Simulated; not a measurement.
# Ca2H2Br2, PBE: a self-consistent calculation at fixed positions

Program: an electronic-structure code (development build), plane waves with its own PAW datasets. The cell matches entry 9009166 of the Crystallography Open Database, at 0.976 times its volume per atom.

## Input

Lengths are in Å, energies in eV and positions fractional. Keys for the starting density, mixing and convergence are left out.

```yaml
crystal:
  lattice:
    - [3.826426, 0.0, 0.0]
    - [0.0, 3.826426, 0.0]
    - [0.0, 0.0, 7.846256]
  atoms:
    - { symbol: Ca, position: [0.0, 0.5, 0.14] }
    - { symbol: Ca, position: [0.5, 0.0, 0.86] }
    - { symbol: H, position: [0.0, 0.0, 0.0] }
    - { symbol: H, position: [0.5, 0.5, 0.0] }
    - { symbol: Br, position: [0.0, 0.5, 0.67] }
    - { symbol: Br, position: [0.5, 0.0, 0.33] }
kpoints:
  mp_grid: { grid: [5, 5, 3], shift: [0.5, 0.5, 0.5] }
magnetization:
  spin_polarized: false
scf:
  occupations: { method: fermi_dirac }
  lower_state_search: "off"
hamiltonian:
  pseudopotentials: { kind: paw }
  xc: pbe
basis:
  ecutwfc: 420
```

## Result

- Free energy: -9239.6117 eV per cell, -1539.9353 eV per atom (its zero depends on the PAW datasets)
- Energy extrapolated to zero smearing: -9239.6117 eV per cell
- Valence electrons: 36
- k-points at the start of the run: 12
- Spin: not polarised

Electrons near each atom are the smooth valence density's integral over a sphere (radii in Å: Ca 1.40, H 0.66, Br 1.40). The spheres may overlap, only waves up to 11 Å⁻¹ are summed, and the values aren't ionic charges.

| Atom | Electrons |
|---|---|
| Ca 1 | 8.48 |
| Ca 2 | 8.48 |
| H 3 | 0.70 |
| H 4 | 0.70 |
| Br 5 | 6.10 |
| Br 6 | 6.10 |

Long-wave Fourier components of the smooth valence density, as its integral over the cell times exp(-iG·r), in electrons:

| h k l | d, Å | Re | Im |
|---|---|---|---|
| 0 0 1 | 7.846 | 7.33 | 0.00 |
| 0 0 2 | 3.923 | -5.21 | 0.00 |
| 0 1 1 | 3.439 | 0.00 | 3.20 |
| 0 1 -1 | 3.439 | 0.00 | -3.20 |
| 1 0 1 | 3.439 | 0.00 | -3.20 |
| 1 0 -1 | 3.439 | 0.00 | 3.20 |
| 0 1 2 | 2.739 | 0.00 | 14.2 |
| 0 1 -2 | 2.739 | 0.00 | -14.2 |
| 1 0 2 | 2.739 | 0.00 | -14.2 |
| 1 0 -2 | 2.739 | 0.00 | 14.2 |
| 1 1 0 | 2.706 | -13.3 | 0.00 |
| 1 -1 0 | 2.706 | -13.3 | 0.00 |
| 0 0 3 | 2.615 | -3.15 | 0.00 |
| 1 1 1 | 2.558 | -2.89 | 0.00 |

This state isn't known to be the ground state.
